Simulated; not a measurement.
# PrCo2B2, r2SCAN: a self-consistent calculation at fixed positions

Program: an electronic-structure code (development build), plane waves with its own PAW datasets. The cell is strained, with displaced atoms. It was generated, and needn't be a real material.

## Input

Lengths are in Å, energies in eV and positions fractional. Keys for the starting density, mixing and convergence are left out.

```yaml
crystal:
  lattice:
    - [0.023814, 3.593091, -0.091452]
    - [3.653764, 0.023814, -0.093149]
    - [1.967581, 1.934899, -5.066763]
  atoms:
    - { symbol: Pr, position: [0.996902, 0.974288, 0.986957] }
    - { symbol: Co, position: [0.727874, 0.245715, 0.458842] }
    - { symbol: Co, position: [0.318159, 0.886275, 0.462203] }
    - { symbol: B, position: [0.45394, 0.418358, 0.184757] }
    - { symbol: B, position: [0.638224, 0.61753, 0.793563] }
kpoints:
  mp_grid: { grid: [5, 5, 4], shift: [0.5, 0.0, 0.0] }
magnetization:
  spin_polarized: false
scf:
  occupations: { method: fermi_dirac }
  lower_state_search: standard
hamiltonian:
  pseudopotentials: { kind: paw }
  xc: r2scan
basis:
  ecutwfc: 500
```

## Result

- Free energy: -17522.5241 eV per cell, -3504.5048 eV per atom (its zero depends on the PAW datasets)
- Energy extrapolated to zero smearing: -17522.3572 eV per cell
- Valence electrons: 53
- k-points at the start of the run: 51
- Spin: not polarised

Electrons near each atom are the smooth valence density's integral over a sphere (radii in Å: Pr 1.40, Co 1.39, B 1.15). The spheres may overlap, only waves up to 11 Å⁻¹ are summed, and the values aren't ionic charges.

| Atom | Electrons |
|---|---|
| Pr 1 | 10.55 |
| Co 2 | 17.21 |
| Co 3 | 17.27 |
| B 4 | 2.96 |
| B 5 | 2.66 |

Long-wave Fourier components of the smooth valence density, as its integral over the cell times exp(-iG·r), in electrons:

| h k l | d, Å | Re | Im |
|---|---|---|---|
| 0 0 1 | 4.965 | -18.5 | -6.57 |
| 0 1 1 | 3.484 | -7.93 | 3.77 |
| 1 0 1 | 3.431 | 11.8 | 2.13 |
| 0 1 0 | 3.371 | 14.2 | -3.25 |
| 1 0 0 | 3.323 | -3.57 | 2.02 |
| 1 1 1 | 2.574 | -10.3 | 5.66 |
| 1 -1 0 | 2.545 | -15.7 | -7.05 |
| 0 1 2 | 2.516 | 14.5 | 2.21 |
| 1 0 2 | 2.497 | -1.85 | -1.69 |
| 0 0 2 | 2.482 | 22.2 | 11.2 |
| 0 1 -1 | 2.392 | -3.13 | 5.93 |
| 1 0 -1 | 2.374 | 9.41 | -2.65 |
| 1 1 2 | 2.355 | 19.7 | 0.02 |
| 1 -1 1 | 2.265 | 21.7 | 10.1 |

This state isn't known to be the ground state.
